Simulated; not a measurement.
# TiInAu2, r2SCAN with spin-orbit coupling: a self-consistent calculation at fixed positions

Program: an electronic-structure code (development build), plane waves with its own PAW datasets. The cell is strained, with displaced atoms. It was generated, and needn't be a real material.

## Input

Lengths are in Å, energies in eV and positions fractional. Keys for the starting density, mixing and convergence are left out.

```yaml
crystal:
  lattice:
    - [0.010723, 3.34085, 3.206787]
    - [3.098359, 0.022842, 3.194668]
    - [3.116979, 3.347351, 0.004222]
  atoms:
    - { symbol: Ti, position: [0.508514, 0.474042, 0.511023] }
    - { symbol: In, position: [0.030021, 0.89127, 0.062852] }
    - { symbol: Au, position: [0.221669, 0.29164, 0.210318] }
    - { symbol: Au, position: [0.719872, 0.763471, 0.703954] }
kpoints:
  mp_grid: { grid: [5, 5, 5], shift: [0.5, 0.0, 0.0] }
magnetization:
  noncollinear: true
  spin_orbit: true
scf:
  occupations: { method: fermi_dirac }
hamiltonian:
  pseudopotentials: { kind: paw_fr }
  xc: r2scan
basis:
  ecutwfc: 500
```

## Result

- Free energy: -34381.4547 eV per cell, -8595.3637 eV per atom (its zero depends on the PAW datasets)
- Energy extrapolated to zero smearing: -34381.4252 eV per cell
- Valence electrons: 63
- k-points at the start of the run: 63
- Spin: spinor wavefunctions, with every site's spin moment under 0.01 μB

Electrons near each atom are the smooth valence density's integral over a sphere (radii in Å: Ti 1.40, In 1.40, Au 1.40). The spheres may overlap, only waves up to 11 Å⁻¹ are summed, and the values aren't ionic charges.

| Atom | Electrons |
|---|---|
| Ti 1 | 10.98 |
| In 2 | 12.19 |
| Au 3 | 18.35 |
| Au 4 | 18.25 |

Long-wave Fourier components of the smooth valence density, as its integral over the cell times exp(-iG·r), in electrons:

| h k l | d, Å | Re | Im |
|---|---|---|---|
| 1 1 1 | 3.717 | 3.44 | 1.44 |
| 0 0 1 | 3.712 | -0.74 | -2.97 |
| 1 0 0 | 3.701 | 0.17 | -1.23 |
| 0 1 0 | 3.683 | -3.81 | 4.63 |
| 1 0 1 | 3.333 | -8.25 | -16.8 |
| 1 1 0 | 3.199 | -10.0 | 4.40 |
| 0 1 1 | 3.102 | -9.05 | 0.61 |
| 2 1 1 | 2.313 | 27.0 | 7.21 |
| 0 1 -1 | 2.302 | 23.8 | -1.16 |
| 1 1 2 | 2.281 | 25.5 | 7.10 |
| 1 -1 0 | 2.260 | 24.8 | 0.48 |
| 1 0 -1 | 2.230 | 27.4 | -0.22 |
| 1 2 1 | 2.224 | 25.3 | 6.66 |
| 2 1 2 | 1.996 | -2.03 | -3.11 |

This state isn't known to be the ground state.
